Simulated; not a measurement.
# ZrRb2Cl6, r2SCAN: a self-consistent calculation at fixed positions

Program: an electronic-structure code (development build), plane waves with its own PAW datasets. The cell is disordered. It was generated, and needn't be a real material. It carries a charge of -1 e.

## Input

Lengths are in Å, energies in eV and positions fractional. Keys for the starting density, mixing and convergence are left out.

```yaml
crystal:
  lattice:
    - [7.176913, -0.098218, -1.065456]
    - [-0.955315, 6.117273, -0.82856]
    - [0.293869, -0.050778, 6.265833]
  atoms:
    - { symbol: Zr, position: [0.237058, 0.638031, 0.595495] }
    - { symbol: Rb, position: [0.752522, 0.277236, 0.435206] }
    - { symbol: Rb, position: [0.193313, 0.98349, 0.14191] }
    - { symbol: Cl, position: [0.463206, 0.387237, 0.880985] }
    - { symbol: Cl, position: [0.722906, 0.798757, 0.618652] }
    - { symbol: Cl, position: [0.506668, 0.643792, 0.25007] }
    - { symbol: Cl, position: [0.598119, 0.035126, 0.923555] }
    - { symbol: Cl, position: [0.156529, 0.160743, 0.664004] }
    - { symbol: Cl, position: [0.065622, 0.432228, 0.97176] }
kpoints:
  mp_grid: { grid: [3, 3, 3], shift: [0.5, 0.5, 0.5] }
magnetization:
  spin_polarized: false
scf:
  occupations: { method: methfessel_paxton, width: 0.0735 }
  lower_state_search: "off"
hamiltonian:
  pseudopotentials: { kind: paw }
  xc: r2scan
total_charge: -1
basis:
  ecutwfc: 500
```

## Result

- Free energy: -17253.3077 eV per cell, -1917.0342 eV per atom (its zero depends on the PAW datasets)
- Energy extrapolated to zero smearing: -17253.3067 eV per cell
- Valence electrons: 73
- k-points at the start of the run: 14
- Spin: not polarised

Electrons near each atom are the smooth valence density's integral over a sphere (radii in Å: Zr 1.40, Rb 1.40, Cl 1.28). The spheres may overlap, only waves up to 11 Å⁻¹ are summed, and the values aren't ionic charges.

| Atom | Electrons |
|---|---|
| Zr 1 | 9.65 |
| Rb 2 | 7.46 |
| Rb 3 | 7.47 |
| Cl 4 | 6.22 |
| Cl 5 | 6.22 |
| Cl 6 | 6.20 |
| Cl 7 | 6.22 |
| Cl 8 | 6.25 |
| Cl 9 | 6.22 |

Long-wave Fourier components of the smooth valence density, as the integral over the cell of the density times exp(-iG·r), in electrons:

| h k l | d, Å | Re | Im |
|---|---|---|---|
| 1 0 0 | 7.124 | -5.88 | -8.52 |
| 0 0 1 | 6.156 | -1.66 | 8.36 |
| 0 1 0 | 6.096 | -3.25 | -1.25 |
| 1 -1 0 | 5.055 | -1.55 | 8.58 |
| 1 0 -1 | 4.974 | -5.98 | -5.82 |
| 0 1 -1 | 4.739 | 0.99 | -4.71 |
| 1 0 1 | 4.396 | -0.23 | -2.86 |
| 1 1 0 | 4.300 | 4.34 | -1.00 |
| 0 1 1 | 4.014 | 5.24 | -7.41 |
| 1 -1 1 | 4.003 | -3.79 | -2.48 |
| 1 1 -1 | 3.892 | 3.06 | 10.1 |
| 1 -1 -1 | 3.817 | 5.64 | -6.06 |
| 2 0 0 | 3.562 | -9.05 | -15.3 |
| 2 -1 0 | 3.319 | -5.52 | -3.43 |

This state isn't known to be the ground state.
